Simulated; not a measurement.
# C2BH7, r2SCAN: a self-consistent calculation at fixed positions

Program: an electronic-structure code (development build), plane waves with its own PAW datasets. The system is an isolated atom, molecule or cluster in a periodic box.

## Input

Lengths are in Å, energies in eV and positions fractional. Keys for the starting density, mixing and convergence are left out.

```yaml
crystal:
  lattice:
    - [13.815378, 0.0, 0.0]
    - [0.0, 15.036142, 0.0]
    - [0.0, 0.0, 13.857849]
  atoms:
    - { symbol: C, position: [0.49020213, 0.506625069, 0.536895] }
    - { symbol: C, position: [0.460746976, 0.418227693, 0.499142182] }
    - { symbol: B, position: [0.561069605, 0.560682552, 0.458176885] }
    - { symbol: H, position: [0.541730793, 0.497698203, 0.598015435] }
    - { symbol: H, position: [0.433963134, 0.548952146, 0.55797052] }
    - { symbol: H, position: [0.515649979, 0.370483411, 0.495942703] }
    - { symbol: H, position: [0.430060951, 0.436464239, 0.432179844] }
    - { symbol: H, position: [0.403220321, 0.399411765, 0.547473567] }
    - { symbol: H, position: [0.579786289, 0.629516589, 0.462165245] }
    - { symbol: H, position: [0.596779679, 0.511938351, 0.401984565] }
kpoints:
  mp_grid: { grid: [1, 1, 1], shift: [0.0, 0.0, 0.0] }
magnetization:
  spin_polarized: false
scf:
  occupations: { method: fixed }
  lower_state_search: "off"
hamiltonian:
  pseudopotentials: { kind: paw }
  xc: r2scan
basis:
  ecutwfc: 500
```

## Result

- Free energy: -771.2812 eV per cell, -77.1281 eV per atom (its zero depends on the PAW datasets)
- Valence electrons: 18
- k-points at the start of the run: 1
- Spin: not polarised

Electrons near each atom are the smooth valence density's integral over a sphere (radii in Å: C 1.06, B 1.15, H 0.66). The spheres may overlap, only waves up to 11 Å⁻¹ are summed, and the values aren't ionic charges.

| Atom | Electrons |
|---|---|
| C 1 | 4.63 |
| C 2 | 4.80 |
| B 3 | 3.31 |
| H 4 | 0.84 |
| H 5 | 0.94 |
| H 6 | 0.93 |
| H 7 | 0.93 |
| H 8 | 0.90 |
| H 9 | 0.91 |
| H 10 | 0.82 |

Long-wave Fourier components of the smooth valence density, as its integral over the cell times exp(-iG·r), in electrons:

| h k l | d, Å | Re | Im |
|---|---|---|---|
| 0 1 0 | 15.036 | -16.0 | -1.30 |
| 0 0 1 | 13.858 | -16.8 | 0.08 |
| 1 0 0 | 13.815 | -16.5 | -0.08 |
| 0 1 1 | 10.190 | 15.1 | 1.13 |
| 0 1 -1 | 10.190 | 14.5 | 1.49 |
| 1 1 0 | 10.173 | 13.1 | 1.34 |
| 1 -1 0 | 10.173 | 16.2 | -1.22 |
| 1 0 1 | 9.784 | 16.2 | -0.01 |
| 1 0 -1 | 9.784 | 14.6 | 0.43 |
| 1 1 1 | 8.201 | -13.1 | -0.94 |
| 1 1 -1 | 8.201 | -11.3 | -2.02 |
| 1 -1 1 | 8.201 | -15.5 | 1.18 |
| 1 -1 -1 | 8.201 | -14.7 | 1.01 |
| 0 2 0 | 7.518 | 10.9 | 1.96 |

This state isn't known to be the ground state.
